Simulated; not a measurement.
# O2Si3B, RPBE: a self-consistent calculation at fixed positions

Program: an electronic-structure code (development build), plane waves with its own PAW datasets. The cell is a crystal's, with a point defect. It was generated, and needn't be a real material.

## Input

Lengths are in Å, energies in eV and positions fractional. Keys for the starting density, mixing and convergence are left out.

```yaml
crystal:
  lattice:
    - [-0.010018, 3.267089, -0.005588]
    - [3.271041, -0.010018, 0.045873]
    - [1.551105, 1.638209, -5.518778]
  atoms:
    - { symbol: O, position: [0.986216, 0.989698, 0.983334] }
    - { symbol: O, position: [0.761939, 0.236257, 0.483825] }
    - { symbol: Si, position: [0.391871, 0.374772, 0.17653] }
    - { symbol: Si, position: [0.201962, 0.669818, 0.656651] }
    - { symbol: B, position: [0.328588, 0.816305, 0.339412] }
    - { symbol: Si, position: [0.603966, 0.546458, 0.811742] }
kpoints:
  mp_grid: { grid: [6, 6, 3], shift: [0.0, 0.0, 0.0] }
magnetization:
  spin_polarized: false
scf:
  occupations: { method: fermi_dirac }
  lower_state_search: "off"
hamiltonian:
  pseudopotentials: { kind: paw }
  xc: rpbe
basis:
  ecutwfc: 420
```

## Result

- Free energy: -3198.0636 eV per cell, -533.0106 eV per atom (its zero depends on the PAW datasets)
- Energy extrapolated to zero smearing: -3198.0167 eV per cell
- Valence electrons: 27
- k-points at the start of the run: 56
- Spin: not polarised

Electrons near each atom are the smooth valence density's integral over a sphere (radii in Å: O 0.95, Si 1.40, B 1.15). The spheres may overlap, only waves up to 11 Å⁻¹ are summed, and the values aren't ionic charges.

| Atom | Electrons |
|---|---|
| O 1 | 5.49 |
| O 2 | 5.49 |
| Si 3 | 4.15 |
| Si 4 | 4.80 |
| B 5 | 3.34 |
| Si 6 | 4.70 |

Long-wave Fourier components of the smooth valence density, as its integral over the cell times exp(-iG·r), in electrons:

| h k l | d, Å | Re | Im |
|---|---|---|---|
| 0 0 1 | 5.537 | -0.54 | 0.39 |
| 0 1 0 | 3.161 | 2.70 | -1.99 |
| 1 0 1 | 3.136 | 2.29 | -1.37 |
| 1 0 0 | 3.131 | 2.43 | 2.21 |
| 0 1 1 | 3.112 | 1.89 | 2.00 |
| 0 0 2 | 2.769 | 6.25 | 2.02 |
| 0 1 -1 | 2.483 | 3.69 | 3.80 |
| 1 0 2 | 2.451 | 3.76 | 4.96 |
| 1 0 -1 | 2.442 | 3.92 | -3.70 |
| 0 1 2 | 2.414 | 4.53 | -2.70 |
| 1 -1 0 | 2.318 | -0.45 | 0.65 |
| 1 1 1 | 2.304 | -0.61 | 0.70 |
| 1 -1 1 | 2.156 | 7.34 | 0.54 |
| 1 1 0 | 2.141 | 7.35 | 0.16 |

This state isn't known to be the ground state.
